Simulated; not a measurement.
# F6As2Rb2, a composed functional: a self-consistent calculation at fixed positions

Program: an electronic-structure code (development build), plane waves with its own PAW datasets. The cell is a known structure type with other elements put in, then strained and with its atoms displaced. It was generated, and needn't be a real material.

## Input

Lengths are in Å, energies in eV and positions fractional. Keys for the starting density, mixing and convergence are left out.

```yaml
crystal:
  lattice:
    - [-0.085598, 4.392241, 4.543481]
    - [4.365002, -0.014261, 4.472144]
    - [4.392583, 4.348485, -0.041842]
  atoms:
    - { symbol: F, position: [0.774139, 0.237287, 0.262616] }
    - { symbol: F, position: [0.24539, 0.773567, 0.207725] }
    - { symbol: F, position: [0.286292, 0.758553, 0.733497] }
    - { symbol: F, position: [0.756907, 0.229676, 0.777939] }
    - { symbol: F, position: [0.246077, 0.199018, 0.765369] }
    - { symbol: F, position: [0.769944, 0.787329, 0.229017] }
    - { symbol: As, position: [0.500009, 0.491227, 0.532314] }
    - { symbol: Rb, position: [0.257554, 0.279706, 0.252203] }
    - { symbol: Rb, position: [0.721799, 0.761092, 0.765407] }
    - { symbol: As, position: [0.008586, 0.024968, 0.009048] }
kpoints:
  mp_grid: { grid: [4, 4, 4], shift: [0.0, 0.5, 0.5] }
magnetization:
  spin_polarized: false
scf:
  occupations: { method: cold, width: 0.0464 }
  lower_state_search: "off"
hamiltonian:
  pseudopotentials: { kind: paw }
  xc:
    exchange: { pbe: { weight: 1.0, kappa: 0.711, mu: 0.279 } }
    correlation: lyp
basis:
  ecutwfc: 420
```

## Result

- Free energy: -21245.9564 eV per cell, -2124.5956 eV per atom (its zero depends on the PAW datasets)
- Energy extrapolated to zero smearing: -21245.9565 eV per cell
- Valence electrons: 90
- k-points at the start of the run: 32
- Spin: not polarised

Electrons near each atom are the smooth valence density's integral over a sphere (radii in Å: F 0.96, As 1.40, Rb 1.40). The spheres may overlap, only waves up to 11 Å⁻¹ are summed, and the values aren't ionic charges.

| Atom | Electrons |
|---|---|
| F 1 | 6.67 |
| F 2 | 6.70 |
| F 3 | 6.66 |
| F 4 | 6.67 |
| F 5 | 6.72 |
| F 6 | 6.65 |
| As 7 | 13.65 |
| Rb 8 | 7.44 |
| Rb 9 | 7.44 |
| As 10 | 14.16 |

Long-wave Fourier components of the smooth valence density, as its integral over the cell times exp(-iG·r), in electrons:

| h k l | d, Å | Re | Im |
|---|---|---|---|
| 1 0 0 | 5.205 | -0.71 | -0.64 |
| 0 0 1 | 5.136 | 3.76 | 1.89 |
| 0 1 0 | 5.097 | 5.15 | -2.30 |
| 1 1 1 | 5.074 | 5.97 | -1.47 |
| 1 1 0 | 4.528 | 24.9 | -3.38 |
| 0 1 1 | 4.420 | 24.2 | -1.19 |
| 1 0 1 | 4.377 | 24.5 | -6.88 |
| 1 0 -1 | 3.204 | 18.1 | 5.63 |
| 2 1 1 | 3.157 | 17.0 | -8.79 |
| 0 1 -1 | 3.137 | 18.8 | 1.26 |
| 1 -1 0 | 3.131 | 17.9 | 3.40 |
| 1 2 1 | 3.124 | 18.1 | -5.76 |
| 1 1 2 | 3.090 | 17.2 | -6.89 |
| 2 1 0 | 2.743 | -4.49 | -2.15 |

This state isn't known to be the ground state.
